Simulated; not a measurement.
# OF2, r2SCAN: a self-consistent calculation at fixed positions

Program: an electronic-structure code (development build), plane waves with its own PAW datasets. The system is an isolated atom, molecule or cluster in a periodic box.

## Input

Lengths are in Å, energies in eV and positions fractional. Keys for the starting density, mixing and convergence are left out.

```yaml
crystal:
  lattice:
    - [11.4261, 0.0, 0.0]
    - [0.0, 11.862501, 0.0]
    - [0.0, 0.0, 11.901876]
  atoms:
    - { symbol: O, position: [0.519815992, 0.544677088, 0.534560434] }
    - { symbol: F, position: [0.533941019, 0.448913462, 0.552571651] }
    - { symbol: F, position: [0.466058981, 0.551086538, 0.447428349] }
kpoints:
  mp_grid: { grid: [1, 1, 1], shift: [0.0, 0.0, 0.0] }
magnetization:
  spin_polarized: true
scf:
  occupations: { method: fermi_dirac, width: 0.0104 }
hamiltonian:
  pseudopotentials: { kind: paw }
  xc: r2scan
total_charge: -1
basis:
  ecutwfc: 500
```

## Result

- Free energy: -2178.2571 eV per cell, -726.0857 eV per atom (its zero depends on the PAW datasets)
- Energy extrapolated to zero smearing: -2178.2565 eV per cell
- Valence electrons: 21
- k-points at the start of the run: 1
- Spin: collinear, with every site's spin moment under 0.01 μB

Electrons near each atom are the smooth valence density's integral over a sphere (radii in Å: O 0.95, F 0.96). The spheres may overlap, only waves up to 11 Å⁻¹ are summed, and the values aren't ionic charges.

| Atom | Electrons |
|---|---|
| O 1 | 6.92 |
| F 2 | 7.29 |
| F 3 | 7.17 |

Long-wave Fourier components of the smooth valence density, as its integral over the cell times exp(-iG·r), in electrons:

| h k l | d, Å | Re | Im |
|---|---|---|---|
| 0 0 1 | 11.902 | -18.7 | 1.26 |
| 0 1 0 | 11.863 | -18.7 | 1.63 |
| 1 0 0 | 11.426 | -19.2 | 0.72 |
| 0 1 1 | 8.402 | 18.5 | -2.73 |
| 0 1 -1 | 8.402 | 16.4 | -0.38 |
| 1 0 1 | 8.242 | 16.9 | -1.90 |
| 1 0 -1 | 8.242 | 19.0 | 0.53 |
| 1 1 0 | 8.229 | 18.6 | -2.25 |
| 1 -1 0 | 8.229 | 17.2 | 0.90 |
| 1 1 1 | 6.769 | -17.4 | 3.24 |
| 1 1 -1 | 6.769 | -17.4 | 1.05 |
| 1 -1 1 | 6.769 | -14.1 | 0.32 |
| 1 -1 -1 | 6.769 | -18.1 | -2.04 |
| 0 0 2 | 5.951 | 15.2 | -2.29 |

A later search on this cell and these settings reached a state 1.1 meV per atom lower, so the state above isn't the ground state.
